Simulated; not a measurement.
# LaGa3, r2SCAN: a self-consistent calculation at fixed positions

Program: an electronic-structure code (development build), plane waves with its own PAW datasets. The cell is a known structure type with other elements put in, then strained and with its atoms displaced. It was generated, and needn't be a real material.

## Input

Lengths are in Å, energies in eV and positions fractional. Keys for the starting density, mixing and convergence are left out.

```yaml
crystal:
  lattice:
    - [4.372416, -0.031779, -0.023722]
    - [-0.031779, 4.380676, 0.009928]
    - [-0.023722, 0.009928, 4.37001]
  atoms:
    - { symbol: La, position: [0.002798, 0.989987, 0.011447] }
    - { symbol: Ga, position: [0.987528, 0.481621, 0.509529] }
    - { symbol: Ga, position: [0.500602, 0.010159, 0.482871] }
    - { symbol: Ga, position: [0.500107, 0.51915, 0.9964] }
kpoints:
  mp_grid: { grid: [4, 4, 4], shift: [0.5, 0.5, 0.5] }
magnetization:
  spin_polarized: false
scf:
  occupations: { method: fermi_dirac }
  lower_state_search: "off"
hamiltonian:
  pseudopotentials: { kind: paw }
  xc: r2scan
basis:
  ecutwfc: 500
```

## Result

- Free energy: -17637.1339 eV per cell, -4409.2835 eV per atom (its zero depends on the PAW datasets)
- Energy extrapolated to zero smearing: -17637.0940 eV per cell
- Valence electrons: 50
- k-points at the start of the run: 32
- Spin: not polarised

Electrons near each atom are the smooth valence density's integral over a sphere (radii in Å: La 1.40, Ga 1.40). The spheres may overlap, only waves up to 11 Å⁻¹ are summed, and the values aren't ionic charges.

| Atom | Electrons |
|---|---|
| La 1 | 8.40 |
| Ga 2 | 11.96 |
| Ga 3 | 11.96 |
| Ga 4 | 11.96 |

Long-wave Fourier components of the smooth valence density, as its integral over the cell times exp(-iG·r), in electrons:

| h k l | d, Å | Re | Im |
|---|---|---|---|
| 0 1 0 | 4.380 | -3.99 | -0.21 |
| 1 0 0 | 4.372 | -4.14 | 0.77 |
| 0 0 1 | 4.370 | -4.05 | -0.75 |
| 1 -1 0 | 3.117 | -5.15 | 0.56 |
| 1 0 -1 | 3.107 | -5.06 | -1.86 |
| 0 1 1 | 3.100 | -5.06 | 0.97 |
| 0 1 -1 | 3.087 | -5.06 | 5.08 |
| 1 0 1 | 3.074 | -5.18 | 0.22 |
| 1 1 0 | 3.072 | -5.00 | -2.08 |
| 1 -1 -1 | 2.551 | 27.4 | 0.57 |
| 1 -1 1 | 2.525 | 27.0 | 1.34 |
| 1 1 -1 | 2.519 | 26.7 | -0.24 |
| 1 1 1 | 2.508 | 27.0 | 0.55 |
| 0 2 0 | 2.190 | 23.6 | -0.80 |

This state isn't known to be the ground state.
